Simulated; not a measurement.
# Cd2As2Ca, r2SCAN: a self-consistent calculation at fixed positions

Program: an electronic-structure code (development build), plane waves with its own PAW datasets. The cell is a known structure type with other elements put in, then strained and with its atoms displaced. It was generated, and needn't be a real material.

## Input

Lengths are in Å, energies in eV and positions fractional. Keys for the starting density, mixing and convergence are left out.

```yaml
crystal:
  lattice:
    - [2.23459, 3.616062, -0.096384]
    - [-2.260244, 3.630874, -0.057487]
    - [-0.063563, -0.145171, 7.703309]
  atoms:
    - { symbol: Cd, position: [0.3928, 0.276462, 0.615359] }
    - { symbol: Cd, position: [0.651282, 0.637306, 0.384909] }
    - { symbol: As, position: [0.289857, 0.376897, 0.223976] }
    - { symbol: As, position: [0.732476, 0.62024, 0.732442] }
    - { symbol: Ca, position: [0.939121, 0.011133, 0.994757] }
kpoints:
  mp_grid: { grid: [5, 5, 3], shift: [0.0, 0.5, 0.0] }
magnetization:
  spin_polarized: false
scf:
  occupations: { method: fermi_dirac }
  lower_state_search: "off"
hamiltonian:
  pseudopotentials: { kind: paw }
  xc: r2scan
basis:
  ecutwfc: 500
```

## Result

- Free energy: -28090.3331 eV per cell, -5618.0666 eV per atom (its zero depends on the PAW datasets)
- Energy extrapolated to zero smearing: -28090.3328 eV per cell
- Valence electrons: 80
- k-points at the start of the run: 38
- Spin: not polarised

Electrons near each atom are the smooth valence density's integral over a sphere (radii in Å: Cd 1.40, As 1.40, Ca 1.40). The spheres may overlap, only waves up to 11 Å⁻¹ are summed, and the values aren't ionic charges.

| Atom | Electrons |
|---|---|
| Cd 1 | 18.79 |
| Cd 2 | 18.78 |
| As 3 | 14.15 |
| As 4 | 14.21 |
| Ca 5 | 8.35 |

Long-wave Fourier components of the smooth valence density, as its integral over the cell times exp(-iG·r), in electrons:

| h k l | d, Å | Re | Im |
|---|---|---|---|
| 0 0 1 | 7.698 | -18.3 | 0.36 |
| 0 0 2 | 3.849 | -12.1 | -5.91 |
| 0 1 0 | 3.831 | -22.8 | -4.10 |
| 1 0 0 | 3.806 | -19.0 | 5.67 |
| 1 1 0 | 3.621 | -17.3 | 1.33 |
| 1 0 -1 | 3.461 | 28.0 | -2.45 |
| 0 1 -1 | 3.439 | 12.8 | -4.73 |
| 0 1 1 | 3.421 | 16.4 | 4.59 |
| 1 0 1 | 3.365 | 12.5 | -2.96 |
| 1 1 -1 | 3.329 | 13.1 | 8.70 |
| 1 1 1 | 3.227 | 13.2 | 2.06 |
| 1 0 -2 | 2.756 | 25.1 | -2.09 |
| 0 1 -2 | 2.724 | 39.3 | 1.30 |
| 0 1 2 | 2.706 | -5.54 | -2.79 |

This state isn't known to be the ground state.
